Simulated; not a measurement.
# Te4Au2Hf2, r2SCAN: a self-consistent calculation at fixed positions

Program: an electronic-structure code (development build), plane waves with its own PAW datasets. The cell is a known structure type with other elements put in, at an estimated volume. It was generated, and needn't be a real material.

## Input

Lengths are in Å, energies in eV and positions fractional. Keys for the starting density, mixing and convergence are left out.

```yaml
crystal:
  lattice:
    - [3.758356, 0.0, 0.0]
    - [0.0, 11.655908, 0.0]
    - [0.0, 0.0, 4.393088]
  atoms:
    - { symbol: Te, position: [0.5, 0.08158, 0.19745] }
    - { symbol: Te, position: [0.5, 0.41842, 0.19745] }
    - { symbol: Te, position: [0.5, 0.91842, 0.80255] }
    - { symbol: Te, position: [0.5, 0.58158, 0.80255] }
    - { symbol: Au, position: [0.0, 0.0, 0.5] }
    - { symbol: Au, position: [0.0, 0.5, 0.5] }
    - { symbol: Hf, position: [0.0, 0.25, 0.73103] }
    - { symbol: Hf, position: [0.0, 0.75, 0.26897] }
kpoints:
  mp_grid: { grid: [5, 2, 4], shift: [0.0, 0.0, 0.5] }
magnetization:
  spin_polarized: false
scf:
  occupations: { method: fermi_dirac }
  lower_state_search: "off"
hamiltonian:
  pseudopotentials: { kind: paw }
  xc: r2scan
basis:
  ecutwfc: 500
```

## Result

- Free energy: -85765.3383 eV per cell, -10720.6673 eV per atom (its zero depends on the PAW datasets)
- Energy extrapolated to zero smearing: -85765.2503 eV per cell
- Valence electrons: 154
- k-points at the start of the run: 12
- Spin: not polarised

Electrons near each atom are the smooth valence density's integral over a sphere (radii in Å: Te 1.40, Au 1.40, Hf 1.40). The spheres may overlap, only waves up to 11 Å⁻¹ are summed, and the values aren't ionic charges.

| Atom | Electrons |
|---|---|
| Te 1 | 14.42 |
| Te 2 | 14.42 |
| Te 3 | 14.42 |
| Te 4 | 14.42 |
| Au 5 | 18.44 |
| Au 6 | 18.44 |
| Hf 7 | 23.59 |
| Hf 8 | 23.59 |

Long-wave Fourier components of the smooth valence density, as its integral over the cell times exp(-iG·r), in electrons:

| h k l | d, Å | Re | Im |
|---|---|---|---|
| 0 2 0 | 5.828 | 15.4 | 0.00 |
| 0 0 1 | 4.393 | -19.2 | 0.00 |
| 0 1 1 | 4.111 | 18.9 | 0.00 |
| 0 1 -1 | 4.111 | -18.9 | 0.00 |
| 1 0 0 | 3.758 | 22.3 | 0.00 |
| 0 2 1 | 3.508 | -14.8 | 0.00 |
| 0 2 -1 | 3.508 | -14.8 | 0.00 |
| 1 2 0 | 3.159 | -31.3 | 0.00 |
| 1 -2 0 | 3.159 | -31.3 | 0.00 |
| 0 4 0 | 2.914 | 39.7 | 0.00 |
| 0 3 1 | 2.910 | -68.0 | 0.00 |
| 0 3 -1 | 2.910 | 68.0 | 0.00 |
| 1 0 1 | 2.856 | -38.0 | 0.00 |
| 1 0 -1 | 2.856 | -38.0 | 0.00 |

This state isn't known to be the ground state.
